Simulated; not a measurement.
# La4Co2As8, PBE: a self-consistent calculation at fixed positions

Program: an electronic-structure code (development build), plane waves with its own PAW datasets. The cell is a known structure type with other elements put in, at an estimated volume. It was generated, and needn't be a real material.

## Input

Lengths are in Å, energies in eV and positions fractional. Keys for the starting density, mixing and convergence are left out.

```yaml
crystal:
  lattice:
    - [-6.310299, 0.0, 0.0]
    - [0.0, -6.308, 0.0]
    - [0.0, 3.154, 7.211441]
  atoms:
    - { symbol: La, position: [0.9997, 0.3612, 0.7224] }
    - { symbol: La, position: [0.5003, 0.8612, 0.7224] }
    - { symbol: La, position: [0.4997, 0.1388, 0.2776] }
    - { symbol: La, position: [0.0003, 0.6388, 0.2776] }
    - { symbol: Co, position: [0.0, 0.0, 0.0] }
    - { symbol: Co, position: [0.5, 0.5, 0.0] }
    - { symbol: As, position: [0.75, 0.7589, 0.0178] }
    - { symbol: As, position: [0.25, 0.7411, 0.9822] }
    - { symbol: As, position: [0.25, 0.2411, 0.9822] }
    - { symbol: As, position: [0.75, 0.2589, 0.0178] }
    - { symbol: As, position: [0.9937, 0.162, 0.324] }
    - { symbol: As, position: [0.5063, 0.662, 0.324] }
    - { symbol: As, position: [0.4937, 0.338, 0.676] }
    - { symbol: As, position: [0.0063, 0.838, 0.676] }
kpoints:
  mp_grid: { grid: [3, 3, 3], shift: [0.5, 0.0, 0.5] }
magnetization:
  spin_polarized: false
scf:
  occupations: { method: gaussian, width: 0.1017 }
  lower_state_search: "off"
hamiltonian:
  pseudopotentials: { kind: paw }
  xc: pbe
basis:
  ecutwfc: 420
```

## Result

- Free energy: -74110.5691 eV per cell, -5293.6121 eV per atom (its zero depends on the PAW datasets)
- Energy extrapolated to zero smearing: -74110.5396 eV per cell
- Valence electrons: 198
- k-points at the start of the run: 8
- Spin: not polarised

Electrons near each atom are the smooth valence density's integral over a sphere (radii in Å: La 1.40, Co 1.39, As 1.40). The spheres may overlap, only waves up to 11 Å⁻¹ are summed, and the values aren't ionic charges.

| Atom | Electrons |
|---|---|
| La 1 | 8.35 |
| La 2 | 8.35 |
| La 3 | 8.35 |
| La 4 | 8.35 |
| Co 5 | 17.61 |
| Co 6 | 17.61 |
| As 7 | 14.43 |
| As 8 | 14.43 |
| As 9 | 14.43 |
| As 10 | 14.43 |
| As 11 | 14.16 |
| As 12 | 14.16 |
| As 13 | 14.16 |
| As 14 | 14.16 |

Long-wave Fourier components of the smooth valence density, as its integral over the cell times exp(-iG·r), in electrons:

| h k l | d, Å | Re | Im |
|---|---|---|---|
| 0 0 1 | 7.211 | 55.9 | 0.00 |
| 1 0 1 | 4.749 | 7.37 | 0.00 |
| 1 0 -1 | 4.749 | -7.37 | 0.00 |
| 1 1 0 | 4.262 | 37.9 | 0.00 |
| 1 1 -1 | 4.262 | 37.9 | 0.00 |
| 1 -1 0 | 4.262 | 37.9 | 0.00 |
| 1 -1 1 | 4.262 | 37.9 | 0.00 |
| 0 0 2 | 3.606 | 24.5 | 0.00 |
| 1 1 1 | 3.270 | -0.27 | 0.00 |
| 1 1 -2 | 3.270 | -0.27 | 0.00 |
| 1 -1 2 | 3.270 | -0.27 | 0.00 |
| 1 -1 -1 | 3.270 | -0.27 | 0.00 |
| 2 0 0 | 3.155 | 43.2 | 0.00 |
| 0 2 -1 | 3.154 | 43.3 | 0.00 |

This state isn't known to be the ground state.
